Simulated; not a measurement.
# C6Sc2Al6, PBE: a self-consistent calculation at fixed positions

Program: an electronic-structure code (development build), plane waves with its own PAW datasets. The cell is strained, with displaced atoms. It was generated, and needn't be a real material.

## Input

Lengths are in Å, energies in eV and positions fractional. Keys for the starting density, mixing and convergence are left out.

```yaml
crystal:
  lattice:
    - [3.386136, 0.052714, 0.008394]
    - [-1.647416, 2.940341, -0.01352]
    - [0.041972, -0.053828, 16.786109]
  atoms:
    - { symbol: C, position: [0.260607, 0.655562, 0.255604] }
    - { symbol: C, position: [0.672266, 0.259642, 0.758536] }
    - { symbol: C, position: [0.309077, 0.693372, 0.586475] }
    - { symbol: C, position: [0.720454, 0.376094, 0.087099] }
    - { symbol: C, position: [0.276146, 0.611928, 0.909991] }
    - { symbol: C, position: [0.606788, 0.264652, 0.417461] }
    - { symbol: Sc, position: [0.947247, 0.97598, 0.000961] }
    - { symbol: Sc, position: [0.959169, 0.899105, 0.508972] }
    - { symbol: Al, position: [0.3826, 0.734389, 0.125676] }
    - { symbol: Al, position: [0.688689, 0.308874, 0.639635] }
    - { symbol: Al, position: [0.336787, 0.720655, 0.378676] }
    - { symbol: Al, position: [0.591473, 0.262033, 0.867452] }
    - { symbol: Al, position: [0.27407, 0.674191, 0.761674] }
    - { symbol: Al, position: [0.733449, 0.37617, 0.255777] }
kpoints:
  mp_grid: { grid: [6, 6, 1], shift: [0.5, 0.0, 0.0] }
magnetization:
  spin_polarized: false
scf:
  occupations: { method: fermi_dirac }
  lower_state_search: "off"
hamiltonian:
  pseudopotentials: { kind: paw }
  xc: pbe
basis:
  ecutwfc: 420
```

## Result

- Free energy: -9001.9351 eV per cell, -642.9954 eV per atom (its zero depends on the PAW datasets)
- Energy extrapolated to zero smearing: -9001.9209 eV per cell
- Valence electrons: 64
- k-points at the start of the run: 18
- Spin: not polarised

Electrons near each atom are the smooth valence density's integral over a sphere (radii in Å: C 1.06, Sc 1.40, Al 1.40). The spheres may overlap, only waves up to 11 Å⁻¹ are summed, and the values aren't ionic charges.

| Atom | Electrons |
|---|---|
| C 1 | 4.12 |
| C 2 | 4.26 |
| C 3 | 3.84 |
| C 4 | 3.85 |
| C 5 | 3.82 |
| C 6 | 3.89 |
| Sc 7 | 9.74 |
| Sc 8 | 9.86 |
| Al 9 | 2.65 |
| Al 10 | 2.67 |
| Al 11 | 2.99 |
| Al 12 | 3.10 |
| Al 13 | 3.12 |
| Al 14 | 3.18 |

Long-wave Fourier components of the smooth valence density, as its integral over the cell times exp(-iG·r), in electrons:

| h k l | d, Å | Re | Im |
|---|---|---|---|
| 0 0 1 | 16.786 | 0.12 | 0.97 |
| 0 0 2 | 8.393 | 14.1 | 0.00 |
| 0 0 3 | 5.595 | -0.81 | 0.77 |
| 0 0 4 | 4.196 | 12.5 | -3.30 |
| 0 0 5 | 3.357 | 0.33 | 0.64 |
| 1 0 0 | 2.980 | 5.64 | 2.55 |
| 0 1 0 | 2.966 | 4.11 | 3.99 |
| 1 0 1 | 2.935 | 0.78 | 0.93 |
| 1 0 -1 | 2.933 | 1.82 | 1.58 |
| 0 1 -1 | 2.924 | -1.75 | -4.07 |
| 0 1 1 | 2.917 | -0.10 | -1.81 |
| 1 -1 0 | 2.901 | 0.16 | -1.46 |
| 1 -1 1 | 2.863 | 0.21 | 3.45 |
| 1 -1 -1 | 2.855 | 1.55 | 3.87 |

This state isn't known to be the ground state.
